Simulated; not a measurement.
# Ni9Mn3, a composed functional: a self-consistent calculation at fixed positions

Program: an electronic-structure code (development build), plane waves with its own PAW datasets. The cell is a known structure type with other elements put in, at an estimated volume. It was generated, and needn't be a real material.

## Input

Lengths are in Å, energies in eV and positions fractional. Keys for the starting density, mixing and convergence are left out.

```yaml
crystal:
  lattice:
    - [2.277419, 3.944601, 0.0]
    - [-2.277419, 3.944601, 0.0]
    - [-2.277419, 1.314864, 7.396195]
  atoms:
    - { symbol: Ni, position: [0.5, 0.0, 0.5] }
    - { symbol: Mn, position: [0.0, 0.0, 0.0] }
    - { symbol: Ni, position: [0.333, 0.334, 0.999] }
    - { symbol: Ni, position: [0.667, 0.666, 0.001] }
    - { symbol: Ni, position: [0.583, 0.834, 0.249] }
    - { symbol: Ni, position: [0.583, 0.334, 0.249] }
    - { symbol: Ni, position: [0.083, 0.334, 0.249] }
    - { symbol: Ni, position: [0.417, 0.166, 0.751] }
    - { symbol: Ni, position: [0.917, 0.666, 0.751] }
    - { symbol: Ni, position: [0.417, 0.666, 0.751] }
    - { symbol: Mn, position: [0.139, 0.722, 0.417] }
    - { symbol: Mn, position: [0.861, 0.278, 0.583] }
kpoints:
  mp_grid: { grid: [5, 5, 3], shift: [0.0, 0.0, 0.0] }
magnetization:
  spin_polarized: false
scf:
  occupations: { method: gaussian, width: 0.0504 }
  lower_state_search: "off"
hamiltonian:
  pseudopotentials: { kind: paw }
  xc: { exchange: pbe, correlation: lda }
basis:
  ecutwfc: 420
```

## Result

- Free energy: -64600.2874 eV per cell, -5383.3573 eV per atom (its zero depends on the PAW datasets)
- Energy extrapolated to zero smearing: -64600.2609 eV per cell
- Valence electrons: 207
- k-points at the start of the run: 24
- Spin: not polarised

Electrons near each atom are the smooth valence density's integral over a sphere (radii in Å: Ni 1.38, Mn 1.40). The spheres may overlap, only waves up to 11 Å⁻¹ are summed, and the values aren't ionic charges.

| Atom | Electrons |
|---|---|
| Ni 1 | 18.17 |
| Mn 2 | 14.25 |
| Ni 3 | 18.28 |
| Ni 4 | 18.28 |
| Ni 5 | 18.29 |
| Ni 6 | 18.29 |
| Ni 7 | 18.29 |
| Ni 8 | 18.29 |
| Ni 9 | 18.29 |
| Ni 10 | 18.29 |
| Mn 11 | 14.51 |
| Mn 12 | 14.51 |

Long-wave Fourier components of the smooth valence density, as the integral over the cell of the density times exp(-iG·r), in electrons:

| h k l | d, Å | Re | Im |
|---|---|---|---|
| 0 0 1 | 7.396 | 7.44 | 0.00 |
| 1 1 0 | 3.884 | -29.2 | 0.00 |
| 0 1 1 | 3.884 | -29.2 | 0.00 |
| 1 0 0 | 3.884 | -29.2 | 0.00 |
| 0 1 0 | 3.717 | -7.53 | 0.00 |
| 1 0 -1 | 3.717 | -7.53 | 0.00 |
| 1 1 1 | 3.717 | -7.53 | 0.00 |
| 0 0 2 | 3.698 | -21.2 | 0.00 |
| 1 1 -1 | 3.215 | 4.54 | 0.00 |
| 0 1 2 | 3.215 | 4.54 | 0.00 |
| 1 0 1 | 3.215 | 4.54 | 0.00 |
| 0 1 -1 | 2.948 | -0.69 | 0.00 |
| 1 0 -2 | 2.948 | -0.69 | 0.00 |
| 1 1 2 | 2.948 | -0.69 | 0.00 |

This state isn't known to be the ground state. Spin polarisation was switched off, and a magnetic state may lie much lower.
